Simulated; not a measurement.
# Tl11HgK4O4, r2SCAN: a self-consistent calculation at fixed positions

Program: an electronic-structure code (development build), plane waves with its own PAW datasets. The cell is a crystal's, with a point defect. It was generated, and needn't be a real material.

## Input

Lengths are in Å, energies in eV and positions fractional. Keys for the starting density, mixing and convergence are left out.

```yaml
crystal:
  lattice:
    - [3.523257, 6.092145, -0.007313]
    - [-3.52013, 6.09034, -0.005391]
    - [-0.003421, -0.013054, 12.536846]
  atoms:
    - { symbol: Tl, position: [0.147828, 0.192442, 0.110545] }
    - { symbol: Tl, position: [0.107602, 0.208481, 0.596496] }
    - { symbol: Tl, position: [0.869431, 0.323393, 0.383903] }
    - { symbol: Tl, position: [0.86761, 0.287605, 0.866701] }
    - { symbol: Tl, position: [0.690597, 0.168204, 0.142302] }
    - { symbol: Tl, position: [0.661681, 0.165547, 0.625001] }
    - { symbol: Tl, position: [0.854403, 0.8266, 0.380514] }
    - { symbol: Tl, position: [0.855496, 0.870611, 0.869062] }
    - { symbol: Hg, position: [0.183236, 0.643142, 0.13131] }
    - { symbol: Tl, position: [0.12605, 0.718894, 0.612852] }
    - { symbol: Tl, position: [0.317301, 0.893349, 0.38961] }
    - { symbol: Tl, position: [0.302299, 0.885975, 0.886985] }
    - { symbol: K, position: [0.645193, 0.66092, 0.140678] }
    - { symbol: K, position: [0.618669, 0.69328, 0.626655] }
    - { symbol: K, position: [0.355127, 0.352826, 0.367724] }
    - { symbol: K, position: [0.290466, 0.373538, 0.881931] }
    - { symbol: O, position: [0.999009, 0.026833, 0.014277] }
    - { symbol: O, position: [0.000907, 0.995636, 0.497643] }
    - { symbol: O, position: [0.027337, 0.001001, 0.268818] }
    - { symbol: O, position: [0.004228, 0.971433, 0.738247] }
kpoints:
  mp_grid: { grid: [3, 3, 2], shift: [0.0, 0.0, 0.0] }
magnetization:
  spin_polarized: false
scf:
  occupations: { method: fermi_dirac }
  lower_state_search: "off"
hamiltonian:
  pseudopotentials: { kind: paw }
  xc: r2scan
basis:
  ecutwfc: 500
```

## Result

- Free energy: -148312.0628 eV per cell, -7415.6031 eV per atom (its zero depends on the PAW datasets)
- Energy extrapolated to zero smearing: -148311.9302 eV per cell
- Valence electrons: 223
- k-points at the start of the run: 10
- Spin: not polarised

Electrons near each atom are the smooth valence density's integral over a sphere (radii in Å: Tl 1.40, Hg 1.40, K 1.40, O 0.95). The spheres may overlap, only waves up to 11 Å⁻¹ are summed, and the values aren't ionic charges.

| Atom | Electrons |
|---|---|
| Tl 1 | 11.28 |
| Tl 2 | 11.30 |
| Tl 3 | 11.30 |
| Tl 4 | 11.31 |
| Tl 5 | 11.23 |
| Tl 6 | 11.25 |
| Tl 7 | 11.25 |
| Tl 8 | 11.32 |
| Hg 9 | 18.55 |
| Tl 10 | 11.39 |
| Tl 11 | 11.32 |
| Tl 12 | 11.28 |
| K 13 | 7.85 |
| K 14 | 7.85 |
| K 15 | 7.86 |
| K 16 | 7.86 |
| O 17 | 5.59 |
| O 18 | 5.66 |
| O 19 | 5.54 |
| O 20 | 5.63 |

Long-wave Fourier components of the smooth valence density, as its integral over the cell times exp(-iG·r), in electrons:

| h k l | d, Å | Re | Im |
|---|---|---|---|
| 0 0 1 | 12.537 | -0.85 | -7.83 |
| 0 0 2 | 6.268 | 5.86 | -6.18 |
| 1 0 0 | 6.099 | 46.3 | -10.3 |
| 0 1 0 | 6.096 | 32.4 | -1.86 |
| 1 1 0 | 6.091 | 37.6 | 3.14 |
| 1 0 -1 | 5.488 | 7.18 | -10.2 |
| 0 1 -1 | 5.484 | -7.05 | -9.19 |
| 1 1 -1 | 5.483 | 0.54 | 4.31 |
| 0 1 1 | 5.481 | -3.54 | 8.50 |
| 1 0 1 | 5.481 | -6.95 | -6.39 |
| 1 1 1 | 5.474 | 5.27 | 5.28 |
| 1 0 -2 | 4.375 | 12.9 | -11.2 |
| 1 1 -2 | 4.373 | -16.5 | -2.54 |
| 0 1 -2 | 4.372 | 3.96 | -15.6 |

This state isn't known to be the ground state.
